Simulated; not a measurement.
# Rb4Cu2Br4Mn4, PBE: a self-consistent calculation at fixed positions

Program: an electronic-structure code (development build), plane waves with its own PAW datasets. The cell is a known structure type with other elements put in, at an estimated volume. It was generated, and needn't be a real material.

## Input

Lengths are in Å, energies in eV and positions fractional. Keys for the starting density, mixing and convergence are left out.

```yaml
crystal:
  lattice:
    - [0.0, 6.94684, 0.0]
    - [7.794811, -3.47342, 0.0]
    - [0.0, 0.0, -6.964106]
  atoms:
    - { symbol: Rb, position: [0.3672, 0.7344, 0.0] }
    - { symbol: Rb, position: [0.1328, 0.2656, 0.5] }
    - { symbol: Rb, position: [0.6328, 0.2656, 0.0] }
    - { symbol: Rb, position: [0.8672, 0.7344, 0.5] }
    - { symbol: Cu, position: [0.0, 0.0, 0.0] }
    - { symbol: Cu, position: [0.5, 0.0, 0.5] }
    - { symbol: Br, position: [0.221, 0.0, 0.779] }
    - { symbol: Br, position: [0.279, 0.0, 0.279] }
    - { symbol: Br, position: [0.779, 0.0, 0.221] }
    - { symbol: Br, position: [0.721, 0.0, 0.721] }
    - { symbol: Mn, position: [0.1555, 0.311, 0.0] }
    - { symbol: Mn, position: [0.3445, 0.689, 0.5] }
    - { symbol: Mn, position: [0.8445, 0.689, 0.0] }
    - { symbol: Mn, position: [0.6555, 0.311, 0.5] }
kpoints:
  mp_grid: { grid: [3, 3, 3], shift: [0.0, 0.5, 0.0] }
magnetization:
  spin_polarized: false
scf:
  occupations: { method: fermi_dirac }
  lower_state_search: "off"
hamiltonian:
  pseudopotentials: { kind: paw }
  xc: pbe
basis:
  ecutwfc: 420
```

## Result

- Free energy: -53029.7251 eV per cell, -3787.8375 eV per atom (its zero depends on the PAW datasets)
- Energy extrapolated to zero smearing: -53028.7958 eV per cell
- Valence electrons: 162
- k-points at the start of the run: 8
- Spin: not polarised

Electrons near each atom are the smooth valence density's integral over a sphere (radii in Å: Rb 1.40, Cu 1.40, Br 1.40, Mn 1.40). The spheres may overlap, only waves up to 11 Å⁻¹ are summed, and the values aren't ionic charges.

| Atom | Electrons |
|---|---|
| Rb 1 | 7.50 |
| Rb 2 | 7.50 |
| Rb 3 | 7.50 |
| Rb 4 | 7.50 |
| Cu 5 | 19.11 |
| Cu 6 | 19.11 |
| Br 7 | 6.27 |
| Br 8 | 6.27 |
| Br 9 | 6.27 |
| Br 10 | 6.27 |
| Mn 11 | 13.97 |
| Mn 12 | 13.97 |
| Mn 13 | 13.97 |
| Mn 14 | 13.97 |

Long-wave Fourier components of the smooth valence density, as its integral over the cell times exp(-iG·r), in electrons:

| h k l | d, Å | Re | Im |
|---|---|---|---|
| 0 1 0 | 7.795 | 36.6 | 0.00 |
| 1 0 1 | 4.690 | 45.8 | 0.00 |
| 1 0 -1 | 4.690 | 45.8 | 0.00 |
| 1 -1 1 | 4.690 | 45.8 | 0.00 |
| 1 -1 -1 | 4.690 | 45.8 | 0.00 |
| 0 2 0 | 3.897 | -7.06 | 0.00 |
| 1 1 1 | 3.572 | 3.20 | 0.00 |
| 1 1 -1 | 3.572 | 3.20 | 0.00 |
| 1 -2 1 | 3.572 | 3.20 | 0.00 |
| 1 -2 -1 | 3.572 | 3.20 | 0.00 |
| 0 0 2 | 3.482 | 82.0 | 0.00 |
| 2 -1 0 | 3.473 | 82.0 | 0.00 |
| 0 1 2 | 3.179 | 0.45 | 0.00 |
| 0 1 -2 | 3.179 | 0.45 | 0.00 |

This state isn't known to be the ground state.
